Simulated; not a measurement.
# Fe4S8, revPBE: a self-consistent calculation at fixed positions

Program: an electronic-structure code (development build), plane waves with its own PAW datasets. The cell is a known structure type with other elements put in, then strained and with its atoms displaced. It was generated, and needn't be a real material.

## Input

Lengths are in Å, energies in eV and positions fractional. Keys for the starting density, mixing and convergence are left out.

```yaml
crystal:
  lattice:
    - [5.443709, -0.026943, 0.008066]
    - [-0.026943, 5.44291, 0.05588]
    - [0.008066, 0.05588, 5.441631]
  atoms:
    - { symbol: Fe, position: [0.969784, 0.992194, 0.00298] }
    - { symbol: Fe, position: [0.488277, 0.035303, 0.49669] }
    - { symbol: Fe, position: [0.487003, 0.446998, 0.970108] }
    - { symbol: Fe, position: [0.99154, 0.494267, 0.516139] }
    - { symbol: S, position: [0.402624, 0.381656, 0.398779] }
    - { symbol: S, position: [0.129906, 0.611488, 0.886019] }
    - { symbol: S, position: [0.911043, 0.11208, 0.61186] }
    - { symbol: S, position: [0.606657, 0.905183, 0.094077] }
    - { symbol: S, position: [0.615225, 0.62158, 0.614846] }
    - { symbol: S, position: [0.901906, 0.380757, 0.117399] }
    - { symbol: S, position: [0.114021, 0.878136, 0.366441] }
    - { symbol: S, position: [0.401277, 0.090648, 0.887345] }
kpoints:
  mp_grid: { grid: [4, 4, 4], shift: [0.5, 0.5, 0.0] }
magnetization:
  spin_polarized: false
scf:
  occupations: { method: gaussian, width: 0.1345 }
  lower_state_search: "off"
hamiltonian:
  pseudopotentials: { kind: paw }
  xc: revpbe
basis:
  ecutwfc: 420
```

## Result

- Free energy: -25174.2359 eV per cell, -2097.8530 eV per atom (its zero depends on the PAW datasets)
- Energy extrapolated to zero smearing: -25174.2359 eV per cell
- Valence electrons: 112
- k-points at the start of the run: 32
- Spin: not polarised

Electrons near each atom are the smooth valence density's integral over a sphere (radii in Å: Fe 1.40, S 1.32). The spheres may overlap, only waves up to 11 Å⁻¹ are summed, and the values aren't ionic charges.

| Atom | Electrons |
|---|---|
| Fe 1 | 16.55 |
| Fe 2 | 16.48 |
| Fe 3 | 16.41 |
| Fe 4 | 16.40 |
| S 5 | 5.77 |
| S 6 | 5.64 |
| S 7 | 5.63 |
| S 8 | 5.95 |
| S 9 | 5.63 |
| S 10 | 5.56 |
| S 11 | 5.59 |
| S 12 | 6.10 |

Long-wave Fourier components of the smooth valence density, as its integral over the cell times exp(-iG·r), in electrons:

| h k l | d, Å | Re | Im |
|---|---|---|---|
| 1 0 0 | 5.444 | -0.47 | 0.58 |
| 0 1 0 | 5.442 | 1.31 | -7.51 |
| 0 0 1 | 5.441 | 0.25 | 3.78 |
| 0 1 1 | 3.888 | 2.48 | -4.03 |
| 1 -1 0 | 3.868 | -0.92 | -4.92 |
| 1 0 1 | 3.854 | -0.12 | -0.32 |
| 1 0 -1 | 3.842 | -0.27 | 3.34 |
| 1 1 0 | 3.830 | -1.19 | 8.81 |
| 0 1 -1 | 3.809 | 1.85 | 4.25 |
| 1 -1 -1 | 3.171 | 35.7 | 1.96 |
| 1 1 1 | 3.156 | 35.6 | 7.44 |
| 1 -1 1 | 3.134 | 35.0 | 4.57 |
| 1 1 -1 | 3.107 | 36.2 | 6.60 |
| 2 0 0 | 2.722 | 46.1 | 8.16 |

This state isn't known to be the ground state.
